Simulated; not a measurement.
# Ru2NiTmB2, PBE: a self-consistent calculation at fixed positions

Program: an electronic-structure code (development build), plane waves with its own PAW datasets. The cell is a crystal's, with a point defect. It was generated, and needn't be a real material.

## Input

Lengths are in Å, energies in eV and positions fractional. Keys for the starting density, mixing and convergence are left out.

```yaml
crystal:
  lattice:
    - [2.689086, 4.67833, 0.001735]
    - [-2.698859, 4.683973, 0.00805]
    - [-0.003483, 0.003116, 2.970973]
  atoms:
    - { symbol: Ru, position: [0.493244, 0.517882, 0.492923] }
    - { symbol: Ni, position: [0.517601, 0.007526, 0.489278] }
    - { symbol: Ru, position: [0.995731, 0.501338, 0.497446] }
    - { symbol: Tm, position: [0.003753, 0.000784, 0.988457] }
    - { symbol: B, position: [0.328819, 0.341186, 0.99785] }
    - { symbol: B, position: [0.661254, 0.680148, 0.00623] }
kpoints:
  mp_grid: { grid: [4, 4, 6], shift: [0.5, 0.0, 0.5] }
magnetization:
  spin_polarized: false
scf:
  occupations: { method: fermi_dirac }
  lower_state_search: "off"
hamiltonian:
  pseudopotentials: { kind: paw }
  xc: pbe
basis:
  ecutwfc: 420
```

## Result

- Free energy: -30822.7846 eV per cell, -5137.1308 eV per atom (its zero depends on the PAW datasets)
- Energy extrapolated to zero smearing: -30822.5670 eV per cell
- Valence electrons: 79
- k-points at the start of the run: 48
- Spin: not polarised

Electrons near each atom are the smooth valence density's integral over a sphere (radii in Å: Ru 1.40, Ni 1.38, Tm 1.40, B 1.15). The spheres may overlap, only waves up to 11 Å⁻¹ are summed, and the values aren't ionic charges.

| Atom | Electrons |
|---|---|
| Ru 1 | 15.57 |
| Ni 2 | 18.04 |
| Ru 3 | 15.59 |
| Tm 4 | 21.01 |
| B 5 | 3.07 |
| B 6 | 3.13 |

Long-wave Fourier components of the smooth valence density, as its integral over the cell times exp(-iG·r), in electrons:

| h k l | d, Å | Re | Im |
|---|---|---|---|
| 1 1 0 | 4.681 | 1.26 | 0.89 |
| 0 1 0 | 4.674 | 7.32 | 0.85 |
| 1 0 0 | 4.666 | 1.24 | 1.03 |
| 0 0 1 | 2.971 | -14.3 | -0.41 |
| 1 2 0 | 2.703 | 4.40 | 3.58 |
| 2 1 0 | 2.698 | 12.0 | -4.33 |
| 1 -1 0 | 2.694 | 3.89 | 1.78 |
| 0 1 1 | 2.511 | 16.7 | 0.29 |
| 1 1 1 | 2.511 | 25.3 | 0.03 |
| 1 0 -1 | 2.507 | 25.1 | -3.69 |
| 1 1 -1 | 2.506 | 25.1 | -3.23 |
| 1 0 1 | 2.505 | 25.4 | 0.50 |
| 0 1 -1 | 2.504 | 16.6 | -1.07 |
| 2 2 0 | 2.341 | 38.1 | -5.11 |

This state isn't known to be the ground state.
